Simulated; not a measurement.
# Fe2TiSn, a composed functional: a self-consistent calculation at fixed positions

Program: an electronic-structure code (development build), plane waves with its own PAW datasets. The cell matches entry 1523643 of the Crystallography Open Database, at 1.005 times its volume per atom.

## Input

Lengths are in Å, energies in eV and positions fractional. Keys for the starting density, mixing and convergence are left out.

```yaml
crystal:
  lattice:
    - [0.0, 3.03880773, 3.03880773]
    - [3.03880773, 0.0, 3.03880773]
    - [3.03880773, 3.03880773, 0.0]
  atoms:
    - { symbol: Fe, position: [0.25, 0.25, 0.25], spin: 4.0 }
    - { symbol: Fe, position: [0.75, 0.75, 0.75], spin: 4.0 }
    - { symbol: Ti, position: [0.5, 0.5, 0.5], spin: 1.0 }
    - { symbol: Sn, position: [0.0, 0.0, 0.0] }
kpoints:
  mp_grid: { grid: [5, 5, 5], shift: [0, 0, 0] }
magnetization:
  spin_polarized: true
scf:
  occupations: { method: fermi_dirac }
hamiltonian:
  pseudopotentials: { kind: paw }
  xc:
    exchange: hjs_pbesol
    correlation: pbesol
    exx: { coeff: 0.31, omega: 0.289 }
basis:
  ecutwfc: 420
```

## Result

- Free energy: -17379.7613 eV per cell, -4344.9403 eV per atom (its zero depends on the PAW datasets)
- Energy extrapolated to zero smearing: -17379.7450 eV per cell
- Valence electrons: 58
- k-points at the start of the run: 10
- Spin: collinear
- Total spin moment of the cell: about 4.2 μB

Electrons near each atom are the smooth valence density's integral over a sphere (radii in Å: Fe 1.40, Ti 1.40, Sn 1.40). The spheres may overlap, only waves up to 11 Å⁻¹ are summed, and the values aren't ionic charges. The spin moments are the program's own, from other spheres that don't overlap.

| Atom | Electrons | Spin moment, μB |
|---|---|---|
| Fe 1 | 15.83 | 2.92 |
| Fe 2 | 15.83 | 2.92 |
| Ti 3 | 11.17 | -1.10 |
| Sn 4 | 12.76 | -0.01 |

Long-wave Fourier components of the smooth valence density, as its integral over the cell times exp(-iG·r), in electrons:

| h k l | d, Å | Re | Im |
|---|---|---|---|
| 0 0 1 | 3.509 | 1.07 | 0.00 |
| 0 1 0 | 3.509 | 1.07 | 0.00 |
| 1 0 0 | 3.509 | 1.08 | 0.00 |
| 1 1 1 | 3.509 | 1.07 | 0.00 |
| 0 1 1 | 3.039 | -7.41 | 0.00 |
| 1 0 1 | 3.039 | -7.41 | 0.00 |
| 1 1 0 | 3.039 | -7.41 | 0.00 |
| 0 1 -1 | 2.149 | 28.9 | 0.00 |
| 1 0 -1 | 2.149 | 28.8 | 0.00 |
| 1 -1 0 | 2.149 | 28.8 | 0.00 |
| 1 1 2 | 2.149 | 28.9 | 0.00 |
| 1 2 1 | 2.149 | 28.9 | 0.00 |
| 2 1 1 | 2.149 | 28.8 | 0.00 |
| 1 -1 1 | 1.833 | 0.37 | 0.00 |

This state isn't known to be the ground state.
